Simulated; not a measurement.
# V4Pt12, PBE: a self-consistent calculation at fixed positions

Program: an electronic-structure code (development build), plane waves with its own PAW datasets. The cell is a slab in vacuum. It was generated, and needn't be a real material.

## Input

Lengths are in Å, energies in eV and positions fractional. Keys for the starting density, mixing and convergence are left out.

```yaml
crystal:
  lattice:
    - [4.066289, 0.0, 0.0]
    - [-0.121723, 3.85916, 0.0]
    - [0.0, 0.0, 26.540835]
  atoms:
    - { symbol: V, position: [0.972829, 0.015589, 0.111836], spin: 2.0 }
    - { symbol: V, position: [0.006123, 0.926863, 0.266359], spin: 2.0 }
    - { symbol: V, position: [0.981078, 0.926273, 0.409265], spin: 2.0 }
    - { symbol: V, position: [0.90395, 0.870521, 0.566577], spin: 2.0 }
    - { symbol: Pt, position: [0.454836, 0.96419, 0.034948] }
    - { symbol: Pt, position: [0.481497, 0.944558, 0.187554] }
    - { symbol: Pt, position: [0.440493, 0.880777, 0.340446] }
    - { symbol: Pt, position: [0.476978, 0.835374, 0.483637] }
    - { symbol: Pt, position: [0.442317, 0.490183, 0.1148] }
    - { symbol: Pt, position: [0.453566, 0.41859, 0.264025] }
    - { symbol: Pt, position: [0.494503, 0.386746, 0.410277] }
    - { symbol: Pt, position: [0.41174, 0.318565, 0.564724] }
    - { symbol: Pt, position: [0.006091, 0.484419, 0.034916] }
    - { symbol: Pt, position: [0.997342, 0.42752, 0.184828] }
    - { symbol: Pt, position: [0.979948, 0.411376, 0.330688] }
    - { symbol: Pt, position: [0.952782, 0.35037, 0.482835] }
kpoints:
  mp_grid: { grid: [5, 5, 1], shift: [0.0, 0.0, 0.0] }
magnetization:
  spin_polarized: true
scf:
  occupations: { method: gaussian, width: 0.013 }
hamiltonian:
  pseudopotentials: { kind: paw }
  xc: pbe
basis:
  ecutwfc: 420
```

## Result

- Free energy: -161926.1897 eV per cell, -10120.3869 eV per atom (its zero depends on the PAW datasets)
- Energy extrapolated to zero smearing: -161926.1889 eV per cell
- Valence electrons: 268
- k-points at the start of the run: 13
- Spin: collinear

Electrons near each atom are the smooth valence density's integral over a sphere (radii in Å: V 1.40, Pt 1.40). The spheres may overlap, only waves up to 11 Å⁻¹ are summed, and the values aren't ionic charges. The spin moments are the program's own, from other spheres that don't overlap.

| Atom | Electrons | Spin moment, μB |
|---|---|---|
| V 1 | 12.08 | 1.14 |
| V 2 | 12.20 | 1.24 |
| V 3 | 12.16 | 1.30 |
| V 4 | 11.76 | 2.02 |
| Pt 5 | 16.83 | -0.06 |
| Pt 6 | 17.05 | -0.08 |
| Pt 7 | 17.16 | -0.07 |
| Pt 8 | 17.00 | -0.10 |
| Pt 9 | 17.06 | -0.05 |
| Pt 10 | 17.10 | -0.07 |
| Pt 11 | 17.12 | -0.08 |
| Pt 12 | 16.82 | -0.08 |
| Pt 13 | 16.84 | -0.03 |
| Pt 14 | 17.07 | -0.07 |
| Pt 15 | 17.17 | -0.08 |
| Pt 16 | 17.00 | -0.11 |

Long-wave Fourier components of the smooth valence density, as its integral over the cell times exp(-iG·r), in electrons:

| h k l | d, Å | Re | Im |
|---|---|---|---|
| 0 0 1 | 26.541 | -38.8 | -130 |
| 0 0 2 | 13.270 | 32.9 | -20.9 |
| 0 0 3 | 8.847 | -16.7 | -18.4 |
| 0 0 4 | 6.635 | 10.8 | -30.6 |
| 0 0 5 | 5.308 | 3.35 | 0.06 |
| 0 0 6 | 4.423 | 4.81 | -18.1 |
| 1 0 0 | 4.064 | -11.9 | -15.1 |
| 1 0 1 | 4.017 | -4.18 | -1.60 |
| 1 0 -1 | 4.017 | 15.7 | -10.2 |
| 1 0 2 | 3.886 | -6.64 | 4.34 |
| 1 0 -2 | 3.886 | 1.55 | 2.04 |
| 0 1 0 | 3.859 | -8.55 | -10.1 |
| 0 1 1 | 3.819 | -4.22 | 13.3 |
| 0 1 -1 | 3.819 | 1.56 | -1.64 |

This state isn't known to be the ground state.
